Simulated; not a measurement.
# Mg4Lu4Sn4, r2SCAN: a self-consistent calculation at fixed positions

Program: an electronic-structure code (development build), plane waves with its own PAW datasets. The cell is a known structure type with other elements put in, then strained and with its atoms displaced. It was generated, and needn't be a real material.

## Input

Lengths are in Å, energies in eV and positions fractional. Keys for the starting density, mixing and convergence are left out.

```yaml
crystal:
  lattice:
    - [8.104727, 0.234054, -0.085348]
    - [0.138765, 4.487308, 0.020105]
    - [-0.094903, 0.037707, 9.371319]
  atoms:
    - { symbol: Mg, position: [0.66139, 0.249348, 0.050902] }
    - { symbol: Mg, position: [0.846085, 0.738878, 0.552009] }
    - { symbol: Mg, position: [0.158164, 0.255953, 0.450894] }
    - { symbol: Mg, position: [0.373288, 0.756197, 0.938604] }
    - { symbol: Lu, position: [0.514785, 0.234607, 0.675917] }
    - { symbol: Lu, position: [0.994335, 0.745852, 0.201725] }
    - { symbol: Lu, position: [0.020916, 0.220026, 0.817764] }
    - { symbol: Lu, position: [0.480608, 0.747542, 0.31477] }
    - { symbol: Sn, position: [0.273646, 0.250502, 0.111014] }
    - { symbol: Sn, position: [0.237125, 0.751105, 0.614931] }
    - { symbol: Sn, position: [0.74799, 0.233144, 0.386668] }
    - { symbol: Sn, position: [0.730153, 0.759944, 0.877905] }
kpoints:
  mp_grid: { grid: [3, 4, 2], shift: [0.5, 0.0, 0.5] }
magnetization:
  spin_polarized: false
scf:
  occupations: { method: fermi_dirac, width: 0.092 }
  lower_state_search: "off"
hamiltonian:
  pseudopotentials: { kind: paw }
  xc: r2scan
basis:
  ecutwfc: 500
```

## Result

- Free energy: -90838.7767 eV per cell, -7569.8981 eV per atom (its zero depends on the PAW datasets)
- Energy extrapolated to zero smearing: -90838.6609 eV per cell
- Valence electrons: 196
- k-points at the start of the run: 12
- Spin: not polarised

Electrons near each atom are the smooth valence density's integral over a sphere (radii in Å: Mg 1.40, Lu 1.40, Sn 1.40). The spheres may overlap, only waves up to 11 Å⁻¹ are summed, and the values aren't ionic charges.

| Atom | Electrons |
|---|---|
| Mg 1 | 8.84 |
| Mg 2 | 8.85 |
| Mg 3 | 8.87 |
| Mg 4 | 8.85 |
| Lu 5 | 22.66 |
| Lu 6 | 22.61 |
| Lu 7 | 22.62 |
| Lu 8 | 22.66 |
| Sn 9 | 12.30 |
| Sn 10 | 12.35 |
| Sn 11 | 12.34 |
| Sn 12 | 12.34 |

Long-wave Fourier components of the smooth valence density, as its integral over the cell times exp(-iG·r), in electrons:

| h k l | d, Å | Re | Im |
|---|---|---|---|
| 0 0 1 | 9.370 | -3.67 | -0.10 |
| 1 0 0 | 8.092 | -3.67 | -1.72 |
| 1 0 -1 | 6.189 | 12.7 | 0.51 |
| 1 0 1 | 6.061 | 10.8 | -0.54 |
| 0 0 2 | 4.685 | -26.0 | 2.97 |
| 0 1 0 | 4.481 | 6.31 | 0.45 |
| 1 0 -2 | 4.092 | 14.6 | -1.07 |
| 0 1 1 | 4.058 | 36.1 | 3.98 |
| 2 0 0 | 4.046 | 27.6 | -3.06 |
| 0 1 -1 | 4.028 | -33.4 | -7.39 |
| 1 1 0 | 4.024 | 1.06 | 1.44 |
| 1 0 2 | 4.018 | -23.0 | 4.28 |
| 1 -1 0 | 3.825 | 0.43 | 0.52 |
| 2 0 -1 | 3.743 | -7.59 | 1.55 |

This state isn't known to be the ground state.
